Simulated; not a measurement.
# Cl10Pa2, r2SCAN: a self-consistent calculation at fixed positions

Program: an electronic-structure code (development build), plane waves with its own PAW datasets. The cell is strained, with displaced atoms. It was generated, and needn't be a real material.

## Input

Lengths are in Å, energies in eV and positions fractional. Keys for the starting density, mixing and convergence are left out.

```yaml
crystal:
  lattice:
    - [4.057651, 5.46023, -0.034329]
    - [4.143821, -5.520739, -0.036153]
    - [2.355804, -0.01815, -7.964819]
  atoms:
    - { symbol: Cl, position: [0.307196, 0.707525, 0.744571] }
    - { symbol: Cl, position: [0.722977, 0.28423, 0.228171] }
    - { symbol: Cl, position: [0.376303, 0.251911, 0.676189] }
    - { symbol: Cl, position: [0.749623, 0.612785, 0.836523] }
    - { symbol: Cl, position: [0.634304, 0.739644, 0.349496] }
    - { symbol: Cl, position: [0.278479, 0.384871, 0.145766] }
    - { symbol: Cl, position: [0.110021, 0.864296, 0.433247] }
    - { symbol: Cl, position: [0.125808, 0.883608, 0.06087] }
    - { symbol: Cl, position: [0.887797, 0.147669, 0.563721] }
    - { symbol: Cl, position: [0.876617, 0.107892, 0.947763] }
    - { symbol: Pa, position: [0.085115, 0.917571, 0.735416] }
    - { symbol: Pa, position: [0.935783, 0.07666, 0.237558] }
kpoints:
  mp_grid: { grid: [3, 3, 3], shift: [0.0, 0.5, 0.0] }
magnetization:
  spin_polarized: false
scf:
  occupations: { method: fermi_dirac }
  lower_state_search: "off"
hamiltonian:
  pseudopotentials: { kind: paw }
  xc: r2scan
total_charge: -2
basis:
  ecutwfc: 500
```

## Result

- Free energy: -38163.8984 eV per cell, -3180.3249 eV per atom (its zero depends on the PAW datasets)
- Energy extrapolated to zero smearing: -38163.6984 eV per cell
- Valence electrons: 98
- k-points at the start of the run: 14
- Spin: not polarised

Electrons near each atom are the smooth valence density's integral over a sphere (radii in Å: Cl 1.28, Pa 1.40). The spheres may overlap, only waves up to 11 Å⁻¹ are summed, and the values aren't ionic charges.

| Atom | Electrons |
|---|---|
| Cl 1 | 6.39 |
| Cl 2 | 6.45 |
| Cl 3 | 6.33 |
| Cl 4 | 6.32 |
| Cl 5 | 6.32 |
| Cl 6 | 6.30 |
| Cl 7 | 6.42 |
| Cl 8 | 6.41 |
| Cl 9 | 6.33 |
| Cl 10 | 6.43 |
| Pa 11 | 10.00 |
| Pa 12 | 10.09 |

Long-wave Fourier components of the smooth valence density, as its integral over the cell times exp(-iG·r), in electrons:

| h k l | d, Å | Re | Im |
|---|---|---|---|
| 0 0 1 | 7.944 | 1.37 | 0.55 |
| 0 1 0 | 6.427 | 21.8 | 0.12 |
| 1 0 0 | 6.339 | 22.9 | -0.48 |
| 0 1 1 | 5.709 | -13.7 | -3.38 |
| 1 0 1 | 5.646 | 14.3 | -1.29 |
| 1 -1 0 | 5.490 | 18.0 | -0.95 |
| 1 -1 -1 | 4.517 | -11.5 | 1.47 |
| 1 -1 1 | 4.516 | 12.9 | -0.57 |
| 0 1 -1 | 4.498 | 5.82 | -1.39 |
| 1 0 -1 | 4.468 | -7.06 | 1.76 |
| 1 1 1 | 4.012 | 1.87 | 0.21 |
| 0 0 2 | 3.972 | -17.3 | -3.99 |
| 1 1 0 | 3.922 | 29.5 | -0.91 |
| 0 1 2 | 3.811 | -13.3 | -1.53 |

This state isn't known to be the ground state.
